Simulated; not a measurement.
# ReO6LaSr2, r2SCAN +U: a self-consistent calculation at fixed positions

Program: an electronic-structure code (development build), plane waves with its own PAW datasets. The cell is a known structure type with other elements put in, at an estimated volume. It was generated, and needn't be a real material.

## Input

Lengths are in Å, energies in eV and positions fractional. Keys for the starting density, mixing and convergence are left out.

```yaml
crystal:
  lattice:
    - [0.0, 4.115245, 4.115245]
    - [4.115245, 0.0, 4.115245]
    - [4.115245, 4.115245, 0.0]
  atoms:
    - { symbol: Re, position: [0.0, 0.0, 0.0] }
    - { symbol: O, position: [0.75, 0.25, 0.25] }
    - { symbol: O, position: [0.25, 0.75, 0.25] }
    - { symbol: O, position: [0.25, 0.75, 0.75] }
    - { symbol: O, position: [0.75, 0.25, 0.75] }
    - { symbol: O, position: [0.25, 0.25, 0.75] }
    - { symbol: O, position: [0.75, 0.75, 0.25] }
    - { symbol: La, position: [0.5, 0.5, 0.5] }
    - { symbol: Sr, position: [0.25, 0.25, 0.25] }
    - { symbol: Sr, position: [0.75, 0.75, 0.75] }
kpoints:
  mp_grid: { grid: [4, 4, 4], shift: [0.0, 0.0, 0.0] }
magnetization:
  spin_polarized: false
scf:
  occupations: { method: fermi_dirac, width: 0.0224 }
  lower_state_search: "off"
hamiltonian:
  pseudopotentials: { kind: paw }
  xc: r2scan
  hubbard:
    projectors: all-electron-ortho-atomic
    sites:
      - { species: La, l: d, u_eff: 1.08 }
      - { species: O, l: p, u_eff: 3.32 }
basis:
  ecutwfc: 500
```

## Result

- Free energy: -27664.5591 eV per cell, -2766.4559 eV per atom (its zero depends on the PAW datasets)
- Energy extrapolated to zero smearing: -27664.5539 eV per cell
- Valence electrons: 82
- k-points at the start of the run: 8
- Spin: not polarised

Electrons near each atom are the smooth valence density's integral over a sphere (radii in Å: Re 1.40, O 0.95, La 1.40, Sr 1.40). The spheres may overlap, only waves up to 11 Å⁻¹ are summed, and the values aren't ionic charges.

| Atom | Electrons |
|---|---|
| Re 1 | 13.71 |
| O 2 | 5.82 |
| O 3 | 5.82 |
| O 4 | 5.82 |
| O 5 | 5.82 |
| O 6 | 5.82 |
| O 7 | 5.82 |
| La 8 | 9.39 |
| Sr 9 | 7.94 |
| Sr 10 | 7.94 |

Eigenvalues of the Hubbard occupation matrices (for one spin):

- O 2 2p: 0.80 0.87 0.87
- O 3 2p: 0.80 0.87 0.87
- O 4 2p: 0.80 0.87 0.87
- O 5 2p: 0.80 0.87 0.87
- O 6 2p: 0.80 0.87 0.87
- O 7 2p: 0.80 0.87 0.87
- La 8 5d: 0.19 0.19 0.19 0.25 0.25

Long-wave Fourier components of the smooth valence density, as its integral over the cell times exp(-iG·r), in electrons:

| h k l | d, Å | Re | Im |
|---|---|---|---|
| 0 0 1 | 4.752 | 4.08 | 0.00 |
| 0 1 0 | 4.752 | 4.08 | 0.00 |
| 1 0 0 | 4.752 | 4.08 | 0.00 |
| 1 1 1 | 4.752 | 4.08 | 0.00 |
| 0 1 1 | 4.115 | 14.9 | 0.00 |
| 1 0 1 | 4.115 | 14.9 | 0.00 |
| 1 1 0 | 4.115 | 14.9 | 0.00 |
| 0 1 -1 | 2.910 | 11.6 | 0.00 |
| 1 0 -1 | 2.910 | 11.6 | 0.00 |
| 1 1 2 | 2.910 | 11.6 | 0.00 |
| 1 2 1 | 2.910 | 11.6 | 0.00 |
| 1 -1 0 | 2.910 | 11.6 | 0.00 |
| 2 1 1 | 2.910 | 11.6 | 0.00 |
| 0 1 2 | 2.482 | 3.54 | 0.00 |

This state isn't known to be the ground state.
